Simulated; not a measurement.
# La2F2O2, PBE0: a self-consistent calculation at fixed positions

Program: an electronic-structure code (development build), plane waves with its own PAW datasets. The cell is a crystal's, with a point defect. It was generated, and needn't be a real material.

## Input

Lengths are in Å, energies in eV and positions fractional. Keys for the starting density, mixing and convergence are left out.

```yaml
crystal:
  lattice:
    - [4.136033, 0.025713, 0.000913]
    - [0.025713, 4.133441, -0.026723]
    - [0.001303, -0.038137, 6.176781]
  atoms:
    - { symbol: La, position: [0.478291, 0.948376, 0.782866] }
    - { symbol: La, position: [0.96018, 0.487673, 0.210966] }
    - { symbol: F, position: [0.992535, 0.968368, 0.48219] }
    - { symbol: O, position: [0.468654, 0.478492, 0.502106] }
    - { symbol: O, position: [0.018336, 0.0405, 0.974909] }
    - { symbol: F, position: [0.5556, 0.487218, 0.008989] }
kpoints:
  mp_grid: { grid: [3, 3, 2], shift: [0, 0, 0] }
magnetization:
  spin_polarized: false
scf:
  occupations: { method: fermi_dirac }
hamiltonian:
  pseudopotentials: { kind: paw }
  xc: pbe0
basis:
  ecutwfc: 420
```

## Result

The hybrid ran on the mesh above. Its free energy and density were then corrected to a 4×4×3 mesh, by adding the change that a PBE run showed between the two meshes.

- Free energy: -15268.3894 eV per cell, -2544.7316 eV per atom (its zero depends on the PAW datasets)
- Valence electrons: 48
- k-points at the start of the run: 10
- Spin: not polarised

Electrons near each atom are the smooth valence density's integral over a sphere (radii in Å: La 1.40, F 0.96, O 0.95). The spheres may overlap, only waves up to 11 Å⁻¹ are summed, and the values aren't ionic charges.

| Atom | Electrons |
|---|---|
| La 1 | 8.10 |
| La 2 | 8.17 |
| F 3 | 6.72 |
| O 4 | 5.57 |
| O 5 | 5.73 |
| F 6 | 6.85 |

Long-wave Fourier components of the smooth valence density, as the integral over the cell of the density times exp(-iG·r), in electrons:

| h k l | d, Å | Re | Im |
|---|---|---|---|
| 0 0 1 | 6.176 | 3.31 | -0.06 |
| 1 0 0 | 4.136 | 0.37 | 1.42 |
| 0 1 0 | 4.133 | -0.49 | 0.10 |
| 0 1 -1 | 3.455 | -0.46 | -11.8 |
| 1 0 1 | 3.437 | 0.70 | -6.76 |
| 1 0 -1 | 3.436 | -3.40 | 11.4 |
| 0 1 1 | 3.415 | -3.60 | 7.66 |
| 0 0 2 | 3.088 | 12.8 | 1.69 |
| 1 1 0 | 2.942 | 12.0 | -3.30 |
| 1 -1 0 | 2.905 | 11.9 | -2.14 |
| 1 1 -1 | 2.665 | -2.16 | -6.03 |
| 1 1 1 | 2.647 | -0.72 | -6.08 |
| 1 -1 1 | 2.639 | -3.31 | -1.22 |
| 1 -1 -1 | 2.620 | -0.38 | -0.92 |

This state isn't known to be the ground state.
